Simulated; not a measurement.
# Rb2F6Sn, RPBE: a self-consistent calculation at fixed positions

Program: an electronic-structure code (development build), plane waves with its own PAW datasets. The cell is a known structure type with other elements put in, then strained and with its atoms displaced. It was generated, and needn't be a real material.

## Input

Lengths are in Å, energies in eV and positions fractional. Keys for the starting density, mixing and convergence are left out.

```yaml
crystal:
  lattice:
    - [5.958771, 0.073821, -0.12186]
    - [-2.915455, 4.866141, 0.126788]
    - [-0.100294, 0.062588, 4.727627]
  atoms:
    - { symbol: Rb, position: [0.346336, 0.671684, 0.673186] }
    - { symbol: Rb, position: [0.671333, 0.335481, 0.2925] }
    - { symbol: F, position: [0.128182, 0.829023, 0.222623] }
    - { symbol: F, position: [0.113817, 0.286968, 0.206506] }
    - { symbol: F, position: [0.707253, 0.847895, 0.223146] }
    - { symbol: F, position: [0.805606, 0.130438, 0.750132] }
    - { symbol: F, position: [0.271707, 0.105239, 0.806703] }
    - { symbol: F, position: [0.834845, 0.696742, 0.743548] }
    - { symbol: Sn, position: [0.006153, 0.012343, 0.016342] }
kpoints:
  mp_grid: { grid: [4, 4, 4], shift: [0.0, 0.5, 0.5] }
magnetization:
  spin_polarized: false
scf:
  occupations: { method: fermi_dirac }
  lower_state_search: "off"
hamiltonian:
  pseudopotentials: { kind: paw }
  xc: rpbe
basis:
  ecutwfc: 420
```

## Result

- Free energy: -17446.4659 eV per cell, -1938.4962 eV per atom (its zero depends on the PAW datasets)
- Energy extrapolated to zero smearing: -17446.4659 eV per cell
- Valence electrons: 74
- k-points at the start of the run: 32
- Spin: not polarised

Electrons near each atom are the smooth valence density's integral over a sphere (radii in Å: Rb 1.40, F 0.96, Sn 1.40). The spheres may overlap, only waves up to 11 Å⁻¹ are summed, and the values aren't ionic charges.

| Atom | Electrons |
|---|---|
| Rb 1 | 7.50 |
| Rb 2 | 7.50 |
| F 3 | 6.88 |
| F 4 | 6.99 |
| F 5 | 6.83 |
| F 6 | 6.76 |
| F 7 | 6.90 |
| F 8 | 6.75 |
| Sn 9 | 14.98 |

Long-wave Fourier components of the smooth valence density, as its integral over the cell times exp(-iG·r), in electrons:

| h k l | d, Å | Re | Im |
|---|---|---|---|
| 1 0 0 | 5.149 | 16.5 | 2.73 |
| 1 -1 0 | 5.030 | 14.2 | 0.40 |
| 0 1 0 | 4.901 | 17.2 | 1.50 |
| 0 0 1 | 4.723 | 11.8 | -1.44 |
| 1 -1 -1 | 3.532 | 12.7 | 0.12 |
| 1 0 -1 | 3.519 | 11.8 | 0.97 |
| 0 1 1 | 3.448 | 11.5 | -1.87 |
| 1 0 1 | 3.443 | 12.2 | -6.25 |
| 1 -1 1 | 3.361 | 12.5 | -2.04 |
| 0 1 -1 | 3.355 | 14.1 | -3.93 |
| 2 -1 0 | 2.977 | 6.26 | -0.72 |
| 1 1 0 | 2.896 | 7.29 | -1.98 |
| 1 -2 0 | 2.833 | 5.10 | -1.71 |
| 2 0 0 | 2.574 | -10.9 | -3.85 |

This state isn't known to be the ground state.
